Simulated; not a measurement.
# Cl4Hg2, LDA with spin-orbit coupling: a self-consistent calculation at fixed positions

Program: an electronic-structure code (development build), plane waves with its own PAW datasets. The cell is a known structure type with other elements put in, then strained and with its atoms displaced. It was generated, and needn't be a real material.

## Input

Lengths are in Å, energies in eV and positions fractional. Keys for the starting density, mixing and convergence are left out.

```yaml
crystal:
  lattice:
    - [5.0e-06, -0.001836, 5.763968]
    - [5.787485, 0.000488, 5.0e-06]
    - [2.894196, 5.40142, -2.883705]
  atoms:
    - { symbol: Cl, position: [0.046331, 0.084625, 0.220688] }
    - { symbol: Cl, position: [0.888634, 0.898746, 0.747998] }
    - { symbol: Cl, position: [0.41676, 0.364279, 0.781173] }
    - { symbol: Cl, position: [0.614401, 0.659732, 0.218943] }
    - { symbol: Hg, position: [0.276728, 0.978943, 0.996113] }
    - { symbol: Hg, position: [0.704796, 0.056392, 0.933477] }
kpoints:
  mp_grid: { grid: [4, 4, 4], shift: [0.0, 0.0, 0.5] }
magnetization:
  noncollinear: true
  spin_orbit: true
scf:
  occupations: { method: fermi_dirac, width: 0.0379 }
hamiltonian:
  pseudopotentials: { kind: paw_fr }
  xc: lda
basis:
  ecutwfc: 420
```

## Result

- Free energy: -31298.1665 eV per cell, -5216.3611 eV per atom (its zero depends on the PAW datasets)
- Energy extrapolated to zero smearing: -31298.1665 eV per cell
- Valence electrons: 68
- k-points at the start of the run: 32
- Spin: spinor wavefunctions, with every site's spin moment under 0.01 μB

Electrons near each atom are the smooth valence density's integral over a sphere (radii in Å: Cl 1.28, Hg 1.40). The spheres may overlap, only waves up to 11 Å⁻¹ are summed, and the values aren't ionic charges.

| Atom | Electrons |
|---|---|
| Cl 1 | 6.37 |
| Cl 2 | 6.28 |
| Cl 3 | 6.68 |
| Cl 4 | 6.40 |
| Hg 5 | 18.96 |
| Hg 6 | 19.42 |

Long-wave Fourier components of the smooth valence density, as the integral over the cell of the density times exp(-iG·r), in electrons:

| h k l | d, Å | Re | Im |
|---|---|---|---|
| 0 0 1 | 5.400 | 35.5 | 7.28 |
| 0 1 1 | 5.102 | 35.1 | 2.29 |
| 0 1 0 | 5.101 | 34.6 | -2.59 |
| 1 0 -1 | 5.087 | -2.92 | 1.60 |
| 1 0 0 | 5.084 | -6.82 | 2.40 |
| 1 1 0 | 4.084 | 5.12 | 1.08 |
| 1 -1 -1 | 4.084 | -9.27 | 0.49 |
| 1 -1 -2 | 3.258 | -17.4 | 1.07 |
| 1 1 -1 | 3.258 | 19.9 | -1.74 |
| 1 1 1 | 3.257 | -18.2 | -1.82 |
| 1 -1 0 | 3.256 | 3.16 | -1.01 |
| 0 1 2 | 3.057 | 23.2 | 6.10 |
| 0 1 -1 | 3.057 | 19.5 | -7.18 |
| 1 0 -2 | 3.054 | 2.05 | -1.97 |

This state isn't known to be the ground state.
